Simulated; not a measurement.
# Mo2Br8F2, r2SCAN with spin-orbit coupling: a self-consistent calculation at fixed positions

Program: an electronic-structure code (development build), plane waves with its own PAW datasets. The cell is a known structure type with other elements put in, at an estimated volume. It was generated, and needn't be a real material.

## Input

Lengths are in Å, energies in eV and positions fractional. Keys for the starting density, mixing and convergence are left out.

```yaml
crystal:
  lattice:
    - [6.472375, 0.0, 0.0]
    - [-0.102379, 7.241456, 0.0]
    - [-2.277525, -1.878282, 6.961261]
  atoms:
    - { symbol: Mo, position: [0.078, 0.269, 0.214] }
    - { symbol: Mo, position: [0.922, 0.731, 0.786] }
    - { symbol: Br, position: [0.372, 0.272, 0.515] }
    - { symbol: Br, position: [0.628, 0.728, 0.485] }
    - { symbol: Br, position: [0.826, 0.116, 0.331] }
    - { symbol: Br, position: [0.174, 0.884, 0.669] }
    - { symbol: F, position: [0.006, 0.516, 0.283] }
    - { symbol: F, position: [0.994, 0.484, 0.717] }
    - { symbol: Br, position: [0.808, 0.139, 0.887] }
    - { symbol: Br, position: [0.192, 0.861, 0.113] }
    - { symbol: Br, position: [0.336, 0.314, 0.065] }
    - { symbol: Br, position: [0.664, 0.686, 0.935] }
kpoints:
  mp_grid: { grid: [3, 3, 3], shift: [0.0, 0.5, 0.5] }
magnetization:
  noncollinear: true
  spin_orbit: true
scf:
  occupations: { method: fermi_dirac }
hamiltonian:
  pseudopotentials: { kind: paw_fr }
  xc: r2scan
total_charge: -2
basis:
  ecutwfc: 500
```

## Result

- Free energy: -33854.8171 eV per cell, -2821.2348 eV per atom (its zero depends on the PAW datasets)
- Energy extrapolated to zero smearing: -33854.5826 eV per cell
- Valence electrons: 100
- k-points at the start of the run: 14
- Spin: spinor wavefunctions, with every site's spin moment under 0.01 μB

Electrons near each atom are the smooth valence density's integral over a sphere (radii in Å: Mo 1.40, Br 1.40, F 0.96). The spheres may overlap, only waves up to 11 Å⁻¹ are summed, and the values aren't ionic charges.

| Atom | Electrons |
|---|---|
| Mo 1 | 12.98 |
| Mo 2 | 12.98 |
| Br 3 | 6.18 |
| Br 4 | 6.18 |
| Br 5 | 6.19 |
| Br 6 | 6.19 |
| F 7 | 6.74 |
| F 8 | 6.74 |
| Br 9 | 6.21 |
| Br 10 | 6.21 |
| Br 11 | 6.26 |
| Br 12 | 6.26 |

Long-wave Fourier components of the smooth valence density, as its integral over the cell times exp(-iG·r), in electrons:

| h k l | d, Å | Re | Im |
|---|---|---|---|
| 0 1 0 | 6.991 | -5.96 | 0.00 |
| 0 0 1 | 6.961 | 4.87 | 0.00 |
| 1 0 0 | 6.144 | 29.5 | 0.00 |
| 0 1 -1 | 5.736 | 25.9 | 0.00 |
| 1 0 -1 | 5.553 | 16.6 | 0.00 |
| 1 -1 0 | 4.849 | 5.78 | 0.00 |
| 1 1 -1 | 4.632 | 14.6 | 0.00 |
| 1 1 0 | 4.412 | -17.8 | 0.00 |
| 0 1 1 | 4.394 | -20.6 | 0.00 |
| 1 -1 -1 | 4.111 | -16.7 | 0.00 |
| 1 0 1 | 4.022 | -6.47 | 0.00 |
| 1 -1 1 | 3.859 | 21.1 | 0.00 |
| 1 0 -2 | 3.543 | -12.2 | 0.00 |
| 0 2 -1 | 3.512 | -7.17 | 0.00 |

A later search on this cell and these settings reached a lower state, so the state above isn't the ground state.
